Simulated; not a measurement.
# BiTiAg3, r2SCAN: a self-consistent calculation at fixed positions

Program: an electronic-structure code (development build), plane waves with its own PAW datasets. The cell is a known structure type with other elements put in, at an estimated volume. It was generated, and needn't be a real material.

## Input

Lengths are in Å, energies in eV and positions fractional. Keys for the starting density, mixing and convergence are left out.

```yaml
crystal:
  lattice:
    - [4.607761, 0.0, 0.0]
    - [0.0, 4.607761, 0.0]
    - [0.0, 0.0, 4.607761]
  atoms:
    - { symbol: Bi, position: [0.0, 0.0, 0.0] }
    - { symbol: Ti, position: [0.5, 0.5, 0.5] }
    - { symbol: Ag, position: [0.0, 0.5, 0.5] }
    - { symbol: Ag, position: [0.5, 0.0, 0.5] }
    - { symbol: Ag, position: [0.5, 0.5, 0.0] }
kpoints:
  mp_grid: { grid: [4, 4, 4], shift: [0.5, 0.5, 0.5] }
magnetization:
  spin_polarized: false
scf:
  occupations: { method: fermi_dirac }
  lower_state_search: "off"
hamiltonian:
  pseudopotentials: { kind: paw }
  xc: r2scan
basis:
  ecutwfc: 500
```

## Result

- Free energy: -37720.6486 eV per cell, -7544.1297 eV per atom (its zero depends on the PAW datasets)
- Energy extrapolated to zero smearing: -37720.5433 eV per cell
- Valence electrons: 84
- k-points at the start of the run: 4
- Spin: not polarised

Electrons near each atom are the smooth valence density's integral over a sphere (radii in Å: Bi 1.40, Ti 1.40, Ag 1.40). The spheres may overlap, only waves up to 11 Å⁻¹ are summed, and the values aren't ionic charges.

| Atom | Electrons |
|---|---|
| Bi 1 | 12.70 |
| Ti 2 | 11.92 |
| Ag 3 | 18.36 |
| Ag 4 | 18.36 |
| Ag 5 | 18.36 |

Long-wave Fourier components of the smooth valence density, as its integral over the cell times exp(-iG·r), in electrons:

| h k l | d, Å | Re | Im |
|---|---|---|---|
| 0 0 1 | 4.608 | -14.1 | 0.00 |
| 0 1 0 | 4.608 | -14.1 | 0.00 |
| 1 0 0 | 4.608 | -14.1 | 0.00 |
| 0 1 1 | 3.258 | 2.95 | 0.00 |
| 0 1 -1 | 3.258 | 2.95 | 0.00 |
| 1 0 1 | 3.258 | 2.95 | 0.00 |
| 1 0 -1 | 3.258 | 2.95 | 0.00 |
| 1 1 0 | 3.258 | 2.95 | 0.00 |
| 1 -1 0 | 3.258 | 2.95 | 0.00 |
| 1 1 1 | 2.660 | 34.5 | 0.00 |
| 1 1 -1 | 2.660 | 34.5 | 0.00 |
| 1 -1 1 | 2.660 | 34.5 | 0.00 |
| 1 -1 -1 | 2.660 | 34.5 | 0.00 |
| 0 0 2 | 2.304 | 41.1 | 0.00 |

This state isn't known to be the ground state.
